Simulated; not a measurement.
# Cs2SbAuCl6, a composed functional: a self-consistent calculation at fixed positions

Program: an electronic-structure code (development build), plane waves with its own PAW datasets. The cell is a known structure type with other elements put in, at an estimated volume. It was generated, and needn't be a real material.

## Input

Lengths are in Å, energies in eV and positions fractional. Keys for the starting density, mixing and convergence are left out.

```yaml
crystal:
  lattice:
    - [0.0, 5.175053, 5.175053]
    - [5.175053, 0.0, 5.175053]
    - [5.175053, 5.175053, 0.0]
  atoms:
    - { symbol: Cs, position: [0.25, 0.25, 0.25] }
    - { symbol: Cs, position: [0.75, 0.75, 0.75] }
    - { symbol: Sb, position: [0.0, 0.0, 0.0] }
    - { symbol: Au, position: [0.5, 0.5, 0.5] }
    - { symbol: Cl, position: [0.76021, 0.23979, 0.23979] }
    - { symbol: Cl, position: [0.23979, 0.76021, 0.23979] }
    - { symbol: Cl, position: [0.23979, 0.76021, 0.76021] }
    - { symbol: Cl, position: [0.76021, 0.23979, 0.76021] }
    - { symbol: Cl, position: [0.23979, 0.23979, 0.76021] }
    - { symbol: Cl, position: [0.76021, 0.76021, 0.23979] }
kpoints:
  mp_grid: { grid: [3, 3, 3], shift: [0.0, 0.0, 0.0] }
magnetization:
  spin_polarized: false
scf:
  occupations: { method: fermi_dirac }
  lower_state_search: "off"
hamiltonian:
  pseudopotentials: { kind: paw }
  xc: { exchange: r2scan, correlation: pbe }
basis:
  ecutwfc: 500
```

## Result

- Free energy: -37546.3204 eV per cell, -3754.6320 eV per atom (its zero depends on the PAW datasets)
- Energy extrapolated to zero smearing: -37546.3192 eV per cell
- Valence electrons: 94
- k-points at the start of the run: 4
- Spin: not polarised

Electrons near each atom are the smooth valence density's integral over a sphere (radii in Å: Cs 1.40, Sb 1.40, Au 1.40, Cl 1.28). The spheres may overlap, only waves up to 11 Å⁻¹ are summed, and the values aren't ionic charges.

| Atom | Electrons |
|---|---|
| Cs 1 | 6.69 |
| Cs 2 | 6.69 |
| Sb 3 | 13.09 |
| Au 4 | 17.69 |
| Cl 5 | 6.31 |
| Cl 6 | 6.31 |
| Cl 7 | 6.31 |
| Cl 8 | 6.31 |
| Cl 9 | 6.31 |
| Cl 10 | 6.31 |

Long-wave Fourier components of the smooth valence density, as its integral over the cell times exp(-iG·r), in electrons:

| h k l | d, Å | Re | Im |
|---|---|---|---|
| 0 0 1 | 5.976 | -1.76 | 0.00 |
| 0 1 0 | 5.976 | -1.76 | 0.00 |
| 1 0 0 | 5.976 | -1.76 | 0.00 |
| 1 1 1 | 5.976 | -1.76 | 0.00 |
| 0 1 1 | 5.175 | 27.4 | 0.00 |
| 1 0 1 | 5.175 | 27.4 | 0.00 |
| 1 1 0 | 5.175 | 27.4 | 0.00 |
| 0 1 -1 | 3.659 | 23.2 | 0.00 |
| 1 0 -1 | 3.659 | 23.2 | 0.00 |
| 1 1 2 | 3.659 | 23.2 | 0.00 |
| 1 2 1 | 3.659 | 23.2 | 0.00 |
| 1 -1 0 | 3.659 | 23.2 | 0.00 |
| 2 1 1 | 3.659 | 23.2 | 0.00 |
| 0 1 2 | 3.121 | -3.63 | 0.00 |

This state isn't known to be the ground state.
